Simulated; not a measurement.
# F6KTl2Mo, PBE: a self-consistent calculation at fixed positions

Program: an electronic-structure code (development build), plane waves with its own PAW datasets. The cell matches entry 1527541 of the Crystallography Open Database, at 1.004 times its volume per atom.

## Input

Lengths are in Å, energies in eV and positions fractional. Keys for the starting density, mixing and convergence are left out.

```yaml
crystal:
  lattice:
    - [0.0, 4.494286, 4.494286]
    - [4.494286, 0.0, 4.494286]
    - [4.494286, 4.494286, 0.0]
  atoms:
    - { symbol: F, position: [0.773, 0.227, 0.227] }
    - { symbol: F, position: [0.227, 0.773, 0.227] }
    - { symbol: F, position: [0.227, 0.773, 0.773] }
    - { symbol: F, position: [0.773, 0.227, 0.773] }
    - { symbol: F, position: [0.227, 0.227, 0.773] }
    - { symbol: F, position: [0.773, 0.773, 0.227] }
    - { symbol: K, position: [0.5, 0.5, 0.5] }
    - { symbol: Tl, position: [0.25, 0.25, 0.25] }
    - { symbol: Tl, position: [0.75, 0.75, 0.75] }
    - { symbol: Mo, position: [0.0, 0.0, 0.0] }
kpoints:
  mp_grid: { grid: [4, 4, 4], shift: [0.0, 0.0, 0.0] }
magnetization:
  spin_polarized: false
scf:
  occupations: { method: fermi_dirac }
  lower_state_search: "off"
hamiltonian:
  pseudopotentials: { kind: paw }
  xc: pbe
basis:
  ecutwfc: 420
```

## Result

- Free energy: -34236.2904 eV per cell, -3423.6290 eV per atom (its zero depends on the PAW datasets)
- Energy extrapolated to zero smearing: -34236.0816 eV per cell
- Valence electrons: 91
- k-points at the start of the run: 8
- Spin: not polarised

Electrons near each atom are the smooth valence density's integral over a sphere (radii in Å: F 0.96, K 1.40, Tl 1.40, Mo 1.40). The spheres may overlap, only waves up to 11 Å⁻¹ are summed, and the values aren't ionic charges.

| Atom | Electrons |
|---|---|
| F 1 | 6.70 |
| F 2 | 6.70 |
| F 3 | 6.70 |
| F 4 | 6.70 |
| F 5 | 6.70 |
| F 6 | 6.70 |
| K 7 | 7.97 |
| Tl 8 | 11.08 |
| Tl 9 | 11.08 |
| Mo 10 | 12.86 |

Long-wave Fourier components of the smooth valence density, as its integral over the cell times exp(-iG·r), in electrons:

| h k l | d, Å | Re | Im |
|---|---|---|---|
| 0 0 1 | 5.190 | 9.51 | 0.00 |
| 0 1 0 | 5.190 | 9.51 | 0.00 |
| 1 0 0 | 5.190 | 9.51 | 0.00 |
| 1 1 1 | 5.190 | 9.51 | 0.00 |
| 0 1 1 | 4.494 | 11.4 | 0.00 |
| 1 0 1 | 4.494 | 11.4 | 0.00 |
| 1 1 0 | 4.494 | 11.4 | 0.00 |
| 0 1 -1 | 3.178 | 17.6 | 0.00 |
| 1 0 -1 | 3.178 | 17.6 | 0.00 |
| 1 1 2 | 3.178 | 17.6 | 0.00 |
| 1 2 1 | 3.178 | 17.6 | 0.00 |
| 1 -1 0 | 3.178 | 17.6 | 0.00 |
| 2 1 1 | 3.178 | 17.6 | 0.00 |
| 0 1 2 | 2.710 | 0.90 | 0.00 |

This state isn't known to be the ground state.
